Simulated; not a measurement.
# Mn2C2O6, r2SCAN0: a self-consistent calculation at fixed positions

Program: an electronic-structure code (development build), plane waves with its own PAW datasets. The cell matches entry 9000097 of the Crystallography Open Database, at 0.983 times its volume per atom.

## Input

Lengths are in Å, energies in eV and positions fractional. Keys for the starting density, mixing and convergence are left out.

```yaml
crystal:
  lattice:
    - [4.750426, 0.0, 0.0]
    - [-2.375213, 4.113989, 0.0]
    - [-2.375213, 1.37133, 5.192175]
  atoms:
    - { symbol: Mn, position: [0.0, 0.0, 0.0] }
    - { symbol: Mn, position: [0.5, 0.5, 0.5] }
    - { symbol: C, position: [0.25, 0.75, 0.75] }
    - { symbol: C, position: [0.75, 0.25, 0.25] }
    - { symbol: O, position: [0.5192, 0.75, 0.75] }
    - { symbol: O, position: [0.25, 0.0192, 0.75] }
    - { symbol: O, position: [0.9808, 0.4808, 0.75] }
    - { symbol: O, position: [0.4808, 0.25, 0.25] }
    - { symbol: O, position: [0.75, 0.9808, 0.25] }
    - { symbol: O, position: [0.0192, 0.5192, 0.25] }
kpoints:
  mp_grid: { grid: [3, 3, 2], shift: [0, 0, 0] }
magnetization:
  spin_polarized: false
scf:
  occupations: { method: fermi_dirac, width: 0.0578 }
hamiltonian:
  pseudopotentials: { kind: paw }
  xc: r2scan0
basis:
  ecutwfc: 500
```

## Result

The hybrid ran on the mesh above. Its free energy and density were then corrected to a 5×5×4 mesh, by adding the change that an r2SCAN run showed between the two meshes.

- Free energy: -11710.5175 eV per cell, -1171.0518 eV per atom (its zero depends on the PAW datasets)
- Valence electrons: 74
- k-points at the start of the run: 8
- Spin: not polarised

Electrons near each atom are the smooth valence density's integral over a sphere (radii in Å: Mn 1.40, C 1.06, O 0.95). The spheres may overlap, only waves up to 11 Å⁻¹ are summed, and the values aren't ionic charges.

| Atom | Electrons |
|---|---|
| Mn 1 | 14.12 |
| Mn 2 | 14.12 |
| C 3 | 6.01 |
| C 4 | 6.01 |
| O 5 | 6.01 |
| O 6 | 6.01 |
| O 7 | 6.01 |
| O 8 | 6.01 |
| O 9 | 6.01 |
| O 10 | 6.01 |

Long-wave Fourier components of the smooth valence density, as its integral over the cell times exp(-iG·r), in electrons:

| h k l | d, Å | Re | Im |
|---|---|---|---|
| 0 1 1 | 3.638 | 10.5 | 0.00 |
| 1 0 -1 | 3.638 | 10.5 | 0.00 |
| 1 -1 0 | 3.638 | 10.6 | 0.00 |
| 0 1 -1 | 2.828 | 30.1 | 0.00 |
| 1 0 1 | 2.828 | 30.1 | 0.00 |
| 1 -1 -2 | 2.828 | 30.1 | 0.00 |
| 0 0 2 | 2.596 | -8.64 | 0.00 |
| 1 -2 -1 | 2.375 | 11.3 | 0.00 |
| 1 1 0 | 2.375 | 11.3 | 0.00 |
| 2 -1 -1 | 2.375 | 11.3 | 0.00 |
| 1 -2 0 | 2.160 | 14.9 | 0.00 |
| 2 -1 -2 | 2.160 | 14.8 | 0.00 |
| 1 1 1 | 2.160 | 14.8 | 0.00 |
| 1 1 -1 | 2.160 | -14.8 | 0.00 |

This state isn't known to be the ground state.
